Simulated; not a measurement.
# Pd4Se8, r2SCAN: a self-consistent calculation at fixed positions

Program: an electronic-structure code (development build), plane waves with its own PAW datasets. The cell is strained, with displaced atoms. It was generated, and needn't be a real material.

## Input

Lengths are in Å, energies in eV and positions fractional. Keys for the starting density, mixing and convergence are left out.

```yaml
crystal:
  lattice:
    - [5.908759, 0.102808, 0.005706]
    - [0.104246, 5.829203, -0.119232]
    - [0.007651, -0.157674, 7.533486]
  atoms:
    - { symbol: Pd, position: [0.010161, 0.974442, 0.987448] }
    - { symbol: Pd, position: [0.520036, 0.984653, 0.512494] }
    - { symbol: Pd, position: [0.529319, 0.510583, 0.997957] }
    - { symbol: Pd, position: [0.01883, 0.488617, 0.491103] }
    - { symbol: Se, position: [0.374891, 0.375985, 0.403389] }
    - { symbol: Se, position: [0.105395, 0.615272, 0.924493] }
    - { symbol: Se, position: [0.890442, 0.131441, 0.593283] }
    - { symbol: Se, position: [0.610855, 0.861998, 0.080662] }
    - { symbol: Se, position: [0.606974, 0.621827, 0.579108] }
    - { symbol: Se, position: [0.87693, 0.367943, 0.06593] }
    - { symbol: Se, position: [0.096686, 0.886075, 0.399639] }
    - { symbol: Se, position: [0.383007, 0.132818, 0.90772] }
kpoints:
  mp_grid: { grid: [3, 3, 3], shift: [0.0, 0.5, 0.0] }
magnetization:
  spin_polarized: false
scf:
  occupations: { method: fermi_dirac }
  lower_state_search: "off"
hamiltonian:
  pseudopotentials: { kind: paw }
  xc: r2scan
basis:
  ecutwfc: 500
```

## Result

- Free energy: -71769.8107 eV per cell, -5980.8176 eV per atom (its zero depends on the PAW datasets)
- Energy extrapolated to zero smearing: -71769.7791 eV per cell
- Valence electrons: 200
- k-points at the start of the run: 14
- Spin: not polarised

Electrons near each atom are the smooth valence density's integral over a sphere (radii in Å: Pd 1.40, Se 1.40). The spheres may overlap, only waves up to 11 Å⁻¹ are summed, and the values aren't ionic charges.

| Atom | Electrons |
|---|---|
| Pd 1 | 17.58 |
| Pd 2 | 17.45 |
| Pd 3 | 17.70 |
| Pd 4 | 17.49 |
| Se 5 | 15.18 |
| Se 6 | 15.33 |
| Se 7 | 15.17 |
| Se 8 | 15.22 |
| Se 9 | 15.21 |
| Se 10 | 15.31 |
| Se 11 | 15.03 |
| Se 12 | 15.03 |

Long-wave Fourier components of the smooth valence density, as the integral over the cell of the density times exp(-iG·r), in electrons:

| h k l | d, Å | Re | Im |
|---|---|---|---|
| 0 0 1 | 7.529 | 2.58 | 1.71 |
| 1 0 0 | 5.906 | 1.66 | 2.49 |
| 0 1 0 | 5.823 | -1.69 | 1.98 |
| 0 1 -1 | 4.701 | -4.43 | 0.50 |
| 1 0 1 | 4.654 | -1.62 | 1.59 |
| 1 0 -1 | 4.640 | 2.67 | 3.29 |
| 0 1 1 | 4.516 | 1.12 | 5.71 |
| 1 1 0 | 4.222 | -0.64 | -2.46 |
| 1 -1 0 | 4.075 | 3.85 | 2.53 |
| 0 0 2 | 3.764 | 99.5 | 5.20 |
| 1 1 -1 | 3.727 | 7.22 | -2.61 |
| 1 1 1 | 3.639 | 11.6 | -4.19 |
| 1 -1 1 | 3.631 | 5.92 | -13.4 |
| 1 -1 -1 | 3.538 | 7.33 | -8.82 |

This state isn't known to be the ground state.
